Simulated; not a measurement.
# AgH4, PBE: a self-consistent calculation at fixed positions

Program: an electronic-structure code (development build), plane waves with its own PAW datasets. The system is an isolated atom, molecule or cluster in a periodic box.

## Input

Lengths are in Å, energies in eV and positions fractional. Keys for the starting density, mixing and convergence are left out.

```yaml
crystal:
  lattice:
    - [10.56794, 0.0, 0.0]
    - [0.0, 10.56794, 0.0]
    - [0.0, 0.0, 10.56794]
  atoms:
    - { symbol: Ag, position: [0.5, 0.5, 0.5] }
    - { symbol: H, position: [0.589662728, 0.589662728, 0.589662728] }
    - { symbol: H, position: [0.589662728, 0.410337272, 0.410337272] }
    - { symbol: H, position: [0.410337272, 0.589662728, 0.410337272] }
    - { symbol: H, position: [0.410337272, 0.410337272, 0.589662728] }
kpoints:
  mp_grid: { grid: [1, 1, 1], shift: [0.0, 0.0, 0.0] }
magnetization:
  spin_polarized: true
scf:
  occupations: { method: fermi_dirac }
hamiltonian:
  pseudopotentials: { kind: paw }
  xc: pbe
basis:
  ecutwfc: 420
```

## Result

- Free energy: -7647.2649 eV per cell, -1529.4530 eV per atom (its zero depends on the PAW datasets)
- Energy extrapolated to zero smearing: -7647.2642 eV per cell
- Valence electrons: 23
- k-points at the start of the run: 1
- Spin: collinear
- Total spin moment of the cell: about 3.0 μB

Electrons near each atom are the smooth valence density's integral over a sphere (radii in Å: Ag 1.40, H 0.66). The spheres may overlap, only waves up to 11 Å⁻¹ are summed, and the values aren't ionic charges. The spin moments are the program's own, from other spheres that don't overlap.

| Atom | Electrons | Spin moment, μB |
|---|---|---|
| Ag 1 | 18.39 | 0.32 |
| H 2 | 0.60 | 0.29 |
| H 3 | 0.60 | 0.29 |
| H 4 | 0.60 | 0.29 |
| H 5 | 0.60 | 0.29 |

Long-wave Fourier components of the smooth valence density, as its integral over the cell times exp(-iG·r), in electrons:

| h k l | d, Å | Re | Im |
|---|---|---|---|
| 0 0 1 | 10.568 | -21.5 | 0.00 |
| 0 1 0 | 10.568 | -21.5 | 0.00 |
| 1 0 0 | 10.568 | -21.5 | 0.00 |
| 0 1 1 | 7.473 | 20.2 | 0.00 |
| 0 1 -1 | 7.473 | 20.2 | 0.00 |
| 1 0 1 | 7.473 | 20.2 | 0.00 |
| 1 0 -1 | 7.473 | 20.2 | 0.00 |
| 1 1 0 | 7.473 | 20.2 | 0.00 |
| 1 -1 0 | 7.473 | 20.2 | 0.00 |
| 1 1 1 | 6.101 | -19.1 | -0.55 |
| 1 1 -1 | 6.101 | -19.1 | 0.55 |
| 1 -1 1 | 6.101 | -19.1 | 0.55 |
| 1 -1 -1 | 6.101 | -19.1 | -0.55 |
| 0 0 2 | 5.284 | 17.8 | 0.00 |

This state isn't known to be the ground state.
